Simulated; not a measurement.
# VBr6AgP2, PBE: a self-consistent calculation at fixed positions

Program: an electronic-structure code (development build), plane waves with its own PAW datasets. The cell is a known structure type with other elements put in, then strained and with its atoms displaced. It was generated, and needn't be a real material.

## Input

Lengths are in Å, energies in eV and positions fractional. Keys for the starting density, mixing and convergence are left out.

```yaml
crystal:
  lattice:
    - [6.615149, -0.040335, 0.003587]
    - [3.34263, -5.784574, 0.062042]
    - [2.104252, 0.060223, -7.074843]
  atoms:
    - { symbol: V, position: [0.325498, 0.35724, 0.989641] }
    - { symbol: Br, position: [0.38663, 0.658067, 0.747931] }
    - { symbol: Br, position: [0.960413, 0.659564, 0.272026] }
    - { symbol: Ag, position: [0.659277, 0.667401, 0.005361] }
    - { symbol: Br, position: [0.723665, 0.039163, 0.739063] }
    - { symbol: Br, position: [0.225792, 0.049919, 0.26493] }
    - { symbol: P, position: [0.062412, 0.004681, 0.822324] }
    - { symbol: P, position: [0.943442, 0.998251, 0.162248] }
    - { symbol: Br, position: [0.565696, 0.329942, 0.242692] }
    - { symbol: Br, position: [0.102331, 0.318395, 0.757989] }
kpoints:
  mp_grid: { grid: [3, 3, 3], shift: [0.0, 0.5, 0.5] }
magnetization:
  spin_polarized: false
scf:
  occupations: { method: fermi_dirac }
  lower_state_search: "off"
hamiltonian:
  pseudopotentials: { kind: paw }
  xc: pbe
basis:
  ecutwfc: 420
```

## Result

- Free energy: -28710.6668 eV per cell, -2871.0667 eV per atom (its zero depends on the PAW datasets)
- Energy extrapolated to zero smearing: -28710.4886 eV per cell
- Valence electrons: 84
- k-points at the start of the run: 14
- Spin: not polarised

Electrons near each atom are the smooth valence density's integral over a sphere (radii in Å: V 1.40, Br 1.40, Ag 1.40, P 1.39). The spheres may overlap, only waves up to 11 Å⁻¹ are summed, and the values aren't ionic charges.

| Atom | Electrons |
|---|---|
| V 1 | 11.82 |
| Br 2 | 6.20 |
| Br 3 | 6.15 |
| Ag 4 | 17.81 |
| Br 5 | 6.11 |
| Br 6 | 6.09 |
| P 7 | 4.80 |
| P 8 | 4.61 |
| Br 9 | 6.14 |
| Br 10 | 6.20 |

Long-wave Fourier components of the smooth valence density, as its integral over the cell times exp(-iG·r), in electrons:

| h k l | d, Å | Re | Im |
|---|---|---|---|
| 0 0 1 | 7.075 | 31.8 | 0.42 |
| 0 1 0 | 5.763 | -8.25 | 2.10 |
| 1 1 0 | 5.598 | -5.27 | -1.79 |
| 1 0 0 | 5.515 | -6.93 | 0.73 |
| 1 0 1 | 5.022 | -8.48 | 2.50 |
| 1 1 1 | 5.018 | -7.08 | -3.45 |
| 0 1 -1 | 4.514 | -12.8 | 4.31 |
| 0 1 1 | 4.423 | -10.8 | 4.99 |
| 1 1 -1 | 3.950 | -9.05 | -5.53 |
| 1 0 -1 | 3.891 | -12.8 | 4.97 |
| 0 0 2 | 3.537 | -0.91 | 1.19 |
| 1 0 2 | 3.402 | -9.42 | 7.25 |
| 1 1 2 | 3.381 | -12.1 | -7.33 |
| 1 2 0 | 3.312 | 24.2 | -1.77 |

This state isn't known to be the ground state.
